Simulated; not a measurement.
# N2Pu2, a composed functional: a self-consistent calculation at fixed positions

Program: an electronic-structure code (development build), plane waves with its own PAW datasets. The cell matches entry 1537834 of the Crystallography Open Database, at 1.008 times its volume per atom.

## Input

Lengths are in Å, energies in eV and positions fractional. Keys for the starting density, mixing and convergence are left out.

```yaml
crystal:
  lattice:
    - [0.0, 2.465739, 2.465739]
    - [4.931478, 0.0, 4.931478]
    - [2.465739, 2.465739, 0.0]
  atoms:
    - { symbol: "N", position: [0.5, 0.25, 0.5] }
    - { symbol: "N", position: [0.5, 0.75, 0.5] }
    - { symbol: Pu, position: [0.0, 0.0, 0.0], spin: 5.0 }
    - { symbol: Pu, position: [0.0, 0.5, 0.0], spin: 5.0 }
kpoints:
  mp_grid: { grid: [6, 3, 6], shift: [0.0, 0.5, 0.0] }
magnetization:
  spin_polarized: true
scf:
  occupations: { method: fermi_dirac }
hamiltonian:
  pseudopotentials: { kind: paw }
  xc: { exchange: rpbe, correlation: pbe }
basis:
  ecutwfc: 420
```

## Result

- Free energy: -30959.8804 eV per cell, -7739.9701 eV per atom (its zero depends on the PAW datasets)
- Energy extrapolated to zero smearing: -30959.7265 eV per cell
- Valence electrons: 42
- k-points at the start of the run: 56 (the crystal's symmetry wasn't imposed)
- Spin: collinear
- Total spin moment of the cell: about 9.8 μB

Electrons near each atom are the smooth valence density's integral over a sphere (radii in Å: N 1.02, Pu 1.40). The spheres may overlap, only waves up to 11 Å⁻¹ are summed, and the values aren't ionic charges. The spin moments are the program's own, from other spheres that don't overlap.

| Atom | Electrons | Spin moment, μB |
|---|---|---|
| N 1 | 4.87 | -0.26 |
| N 2 | 4.87 | -0.26 |
| Pu 3 | 13.40 | 4.26 |
| Pu 4 | 13.40 | 4.26 |

Long-wave Fourier components of the smooth valence density, as the integral over the cell of the density times exp(-iG·r), in electrons:

| h k l | d, Å | Re | Im |
|---|---|---|---|
| 0 0 1 | 2.847 | 7.23 | 0.00 |
| 0 2 0 | 2.847 | 7.23 | 0.00 |
| 1 0 0 | 2.847 | 7.23 | 0.00 |
| 1 2 1 | 2.847 | 7.23 | 0.00 |
| 0 2 1 | 2.466 | 16.7 | 0.00 |
| 1 0 1 | 2.466 | 16.7 | 0.00 |
| 1 2 0 | 2.466 | 16.7 | 0.00 |
| 0 2 -1 | 1.744 | 7.51 | 0.00 |
| 1 0 -1 | 1.744 | 7.51 | 0.00 |
| 1 2 2 | 1.744 | 7.51 | 0.00 |
| 1 4 1 | 1.744 | 7.51 | 0.00 |
| 1 -2 0 | 1.744 | 7.51 | 0.00 |
| 2 2 1 | 1.744 | 7.51 | 0.00 |
| 0 2 2 | 1.487 | 0.21 | 0.00 |

This state isn't known to be the ground state. An open f shell has many self-consistent states, and a run often ends in a higher one.
